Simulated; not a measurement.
# CrO2Pd, r2SCAN: a self-consistent calculation at fixed positions

Program: an electronic-structure code (development build), plane waves with its own PAW datasets. The cell is a slab in vacuum. It was generated, and needn't be a real material.

## Input

Lengths are in Å, energies in eV and positions fractional. Keys for the starting density, mixing and convergence are left out.

```yaml
crystal:
  lattice:
    - [2.976357, 0.0, 0.0]
    - [0.106728, -5.957263, 0.0]
    - [0.0, 0.0, 18.0715429]
  atoms:
    - { symbol: Cr, position: [0.26413, 0.455295, 0.50903183] }
    - { symbol: O, position: [0.713121, 0.236567, 0.52964725] }
    - { symbol: O, position: [0.814344, 0.599036, 0.47035276] }
    - { symbol: Pd, position: [0.734945, 0.95447, 0.5146974] }
kpoints:
  mp_grid: { grid: [6, 3, 1], shift: [0.5, 0.0, 0.0] }
magnetization:
  spin_polarized: false
scf:
  occupations: { method: fermi_dirac }
  lower_state_search: "off"
hamiltonian:
  pseudopotentials: { kind: paw }
  xc: r2scan
efield:
  axis: 3
  dipole_correction: true
  amplitude: -0.167
basis:
  ecutwfc: 500
```

## Result

- Free energy: -11501.2839 eV per cell, -2875.3210 eV per atom (its zero depends on the PAW datasets)
- Energy extrapolated to zero smearing: -11501.2128 eV per cell
- Valence electrons: 44
- k-points at the start of the run: 9
- Spin: not polarised

Electrons near each atom are the smooth valence density's integral over a sphere (radii in Å: Cr 1.40, O 0.95, Pd 1.40). The spheres may overlap, only waves up to 11 Å⁻¹ are summed, and the values aren't ionic charges.

| Atom | Electrons |
|---|---|
| Cr 1 | 14.08 |
| O 2 | 5.86 |
| O 3 | 5.71 |
| Pd 4 | 17.70 |

Long-wave Fourier components of the smooth valence density, as its integral over the cell times exp(-iG·r), in electrons:

| h k l | d, Å | Re | Im |
|---|---|---|---|
| 0 0 1 | 18.072 | -43.1 | 2.42 |
| 0 0 2 | 9.036 | 40.6 | -4.62 |
| 0 0 3 | 6.024 | -36.8 | 6.45 |
| 0 1 0 | 5.957 | -0.57 | -1.19 |
| 0 1 1 | 5.658 | 1.98 | 2.85 |
| 0 1 -1 | 5.658 | -0.85 | -0.51 |
| 0 1 2 | 4.974 | -3.24 | -4.31 |
| 0 1 -2 | 4.974 | 2.16 | 2.11 |
| 0 0 4 | 4.518 | 32.3 | -7.80 |
| 0 1 3 | 4.236 | 4.26 | 5.44 |
| 0 1 -3 | 4.236 | -3.24 | -3.47 |
| 0 0 5 | 3.614 | -27.3 | 8.70 |
| 0 1 4 | 3.600 | -4.98 | -6.16 |
| 0 1 -4 | 3.600 | 4.01 | 4.49 |

This state isn't known to be the ground state.
